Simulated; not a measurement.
# SrB6, r2SCANh: a self-consistent calculation at fixed positions

Program: an electronic-structure code (development build), plane waves with its own PAW datasets. The cell matches entry 5910016 of the Crystallography Open Database, at 1.047 times its volume per atom.

## Input

Lengths are in Å, energies in eV and positions fractional. Keys for the starting density, mixing and convergence are left out.

```yaml
crystal:
  lattice:
    - [4.255131, 0.0, 0.0]
    - [0.0, 4.255131, 0.0]
    - [0.0, 0.0, 4.255131]
  atoms:
    - { symbol: Sr, position: [0.0, 0.0, 0.0] }
    - { symbol: B, position: [0.5, 0.5, 0.207] }
    - { symbol: B, position: [0.5, 0.5, 0.793] }
    - { symbol: B, position: [0.207, 0.5, 0.5] }
    - { symbol: B, position: [0.793, 0.5, 0.5] }
    - { symbol: B, position: [0.5, 0.207, 0.5] }
    - { symbol: B, position: [0.5, 0.793, 0.5] }
kpoints:
  mp_grid: { grid: [3, 3, 3], shift: [0, 0, 0] }
magnetization:
  spin_polarized: false
scf:
  occupations: { method: fermi_dirac, width: 0.0586 }
hamiltonian:
  pseudopotentials: { kind: paw }
  xc: r2scanh
basis:
  ecutwfc: 500
```

## Result

The hybrid ran on the mesh above. Its free energy and density were then corrected to a 4×4×4 mesh, by adding the change that an r2SCAN run showed between the two meshes.

- Free energy: -4497.8479 eV per cell, -642.5497 eV per atom (its zero depends on the PAW datasets)
- Valence electrons: 28
- k-points at the start of the run: 4
- Spin: not polarised

Electrons near each atom are the smooth valence density's integral over a sphere (radii in Å: Sr 1.40, B 1.15). The spheres may overlap, only waves up to 11 Å⁻¹ are summed, and the values aren't ionic charges.

| Atom | Electrons |
|---|---|
| Sr 1 | 8.00 |
| B 2 | 3.47 |
| B 3 | 3.47 |
| B 4 | 3.47 |
| B 5 | 3.47 |
| B 6 | 3.47 |
| B 7 | 3.47 |

Long-wave Fourier components of the smooth valence density, as its integral over the cell times exp(-iG·r), in electrons:

| h k l | d, Å | Re | Im |
|---|---|---|---|
| 0 0 1 | 4.255 | -0.84 | 0.00 |
| 0 1 0 | 4.255 | -0.84 | 0.00 |
| 1 0 0 | 4.255 | -0.84 | 0.00 |
| 0 1 1 | 3.009 | 5.93 | 0.00 |
| 0 1 -1 | 3.009 | 5.93 | 0.00 |
| 1 0 1 | 3.009 | 5.93 | 0.00 |
| 1 0 -1 | 3.009 | 5.93 | 0.00 |
| 1 1 0 | 3.009 | 5.93 | 0.00 |
| 1 -1 0 | 3.009 | 5.93 | 0.00 |
| 1 1 1 | 2.457 | 5.15 | 0.00 |
| 1 1 -1 | 2.457 | 5.15 | 0.00 |
| 1 -1 1 | 2.457 | 5.15 | 0.00 |
| 1 -1 -1 | 2.457 | 5.15 | 0.00 |
| 0 0 2 | 2.128 | 4.08 | 0.00 |

This state isn't known to be the ground state.
